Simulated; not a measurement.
# HPbSc3, a composed functional: a self-consistent calculation at fixed positions

Program: an electronic-structure code (development build), plane waves with its own PAW datasets. The cell is a known structure type with other elements put in, at an estimated volume. It was generated, and needn't be a real material.

## Input

Lengths are in Å, energies in eV and positions fractional. Keys for the starting density, mixing and convergence are left out.

```yaml
crystal:
  lattice:
    - [4.623272, 0.0, 0.0]
    - [0.0, 4.623272, 0.0]
    - [0.0, 0.0, 4.623272]
  atoms:
    - { symbol: H, position: [0.5, 0.5, 0.5] }
    - { symbol: Pb, position: [0.0, 0.0, 0.0] }
    - { symbol: Sc, position: [0.0, 0.5, 0.5] }
    - { symbol: Sc, position: [0.5, 0.0, 0.5] }
    - { symbol: Sc, position: [0.5, 0.5, 0.0] }
kpoints:
  mp_grid: { grid: [4, 4, 4], shift: [0.0, 0.0, 0.0] }
magnetization:
  spin_polarized: false
scf:
  occupations: { method: fermi_dirac }
  lower_state_search: "off"
hamiltonian:
  pseudopotentials: { kind: paw }
  xc:
    exchange: { pbe: { weight: 1.0, kappa: 0.773, mu: 0.2192 } }
    correlation: pbesol
basis:
  ecutwfc: 420
```

## Result

- Free energy: -18355.7485 eV per cell, -3671.1497 eV per atom (its zero depends on the PAW datasets)
- Energy extrapolated to zero smearing: -18355.6360 eV per cell
- Valence electrons: 48
- k-points at the start of the run: 10
- Spin: not polarised

Electrons near each atom are the smooth valence density's integral over a sphere (radii in Å: H 0.66, Pb 1.40, Sc 1.40). The spheres may overlap, only waves up to 11 Å⁻¹ are summed, and the values aren't ionic charges.

| Atom | Electrons |
|---|---|
| H 1 | 0.64 |
| Pb 2 | 12.18 |
| Sc 3 | 9.53 |
| Sc 4 | 9.53 |
| Sc 5 | 9.53 |

Long-wave Fourier components of the smooth valence density, as its integral over the cell times exp(-iG·r), in electrons:

| h k l | d, Å | Re | Im |
|---|---|---|---|
| 0 0 1 | 4.623 | 1.27 | 0.00 |
| 0 1 0 | 4.623 | 1.27 | 0.00 |
| 1 0 0 | 4.623 | 1.27 | 0.00 |
| 0 1 1 | 3.269 | 2.17 | 0.00 |
| 0 1 -1 | 3.269 | 2.17 | 0.00 |
| 1 0 1 | 3.269 | 2.17 | 0.00 |
| 1 0 -1 | 3.269 | 2.17 | 0.00 |
| 1 1 0 | 3.269 | 2.17 | 0.00 |
| 1 -1 0 | 3.269 | 2.17 | 0.00 |
| 1 1 1 | 2.669 | 23.0 | 0.00 |
| 1 1 -1 | 2.669 | 23.0 | 0.00 |
| 1 -1 1 | 2.669 | 23.0 | 0.00 |
| 1 -1 -1 | 2.669 | 23.0 | 0.00 |
| 0 0 2 | 2.312 | 20.5 | 0.00 |

This state isn't known to be the ground state.
